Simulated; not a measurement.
# Hg6Yb2, PBE: a self-consistent calculation at fixed positions

Program: an electronic-structure code (development build), plane waves with its own PAW datasets. The cell is a known structure type with other elements put in, then strained and with its atoms displaced. It was generated, and needn't be a real material.

## Input

Lengths are in Å, energies in eV and positions fractional. Keys for the starting density, mixing and convergence are left out.

```yaml
crystal:
  lattice:
    - [6.312636, 0.010134, -0.004228]
    - [-3.147541, 5.612349, -0.124009]
    - [-0.003161, -0.108888, 4.859866]
  atoms:
    - { symbol: Hg, position: [0.809464, 0.649115, 0.249813] }
    - { symbol: Hg, position: [0.236433, 0.848363, 0.739192] }
    - { symbol: Hg, position: [0.299962, 0.150086, 0.222266] }
    - { symbol: Hg, position: [0.117753, 0.24773, 0.763893] }
    - { symbol: Hg, position: [0.826905, 0.164486, 0.294649] }
    - { symbol: Hg, position: [0.686928, 0.83523, 0.793708] }
    - { symbol: Yb, position: [0.289328, 0.647122, 0.275178] }
    - { symbol: Yb, position: [0.644396, 0.376251, 0.730498] }
kpoints:
  mp_grid: { grid: [3, 3, 4], shift: [0.5, 0.5, 0.0] }
magnetization:
  spin_polarized: false
scf:
  occupations: { method: fermi_dirac, width: 0.0285 }
  lower_state_search: "off"
hamiltonian:
  pseudopotentials: { kind: paw }
  xc: pbe
basis:
  ecutwfc: 420
```

## Result

- Free energy: -110471.6500 eV per cell, -13808.9562 eV per atom (its zero depends on the PAW datasets)
- Energy extrapolated to zero smearing: -110471.6417 eV per cell
- Valence electrons: 168
- k-points at the start of the run: 19
- Spin: not polarised

Electrons near each atom are the smooth valence density's integral over a sphere (radii in Å: Hg 1.40, Yb 1.40). The spheres may overlap, only waves up to 11 Å⁻¹ are summed, and the values aren't ionic charges.

| Atom | Electrons |
|---|---|
| Hg 1 | 18.73 |
| Hg 2 | 18.76 |
| Hg 3 | 18.73 |
| Hg 4 | 18.77 |
| Hg 5 | 18.70 |
| Hg 6 | 18.75 |
| Yb 7 | 22.14 |
| Yb 8 | 22.16 |

Long-wave Fourier components of the smooth valence density, as the integral over the cell of the density times exp(-iG·r), in electrons:

| h k l | d, Å | Re | Im |
|---|---|---|---|
| 0 1 0 | 5.613 | 0.07 | -1.18 |
| 1 0 0 | 5.510 | -1.60 | -1.79 |
| 1 -1 0 | 5.495 | 3.64 | -3.10 |
| 0 0 1 | 4.856 | -2.62 | 0.28 |
| 0 1 -1 | 3.757 | -1.71 | -4.73 |
| 1 0 -1 | 3.686 | 7.06 | 6.49 |
| 1 -1 1 | 3.677 | 17.4 | 6.87 |
| 1 0 1 | 3.602 | -9.49 | -8.66 |
| 1 -1 -1 | 3.602 | 1.69 | -8.31 |
| 0 1 1 | 3.594 | 10.1 | 8.52 |
| 1 1 0 | 3.223 | 10.0 | -17.1 |
| 1 -2 0 | 3.215 | 7.97 | 23.1 |
| 2 -1 0 | 3.156 | 8.28 | 26.8 |
| 0 2 0 | 2.807 | -38.2 | -11.1 |

This state isn't known to be the ground state.
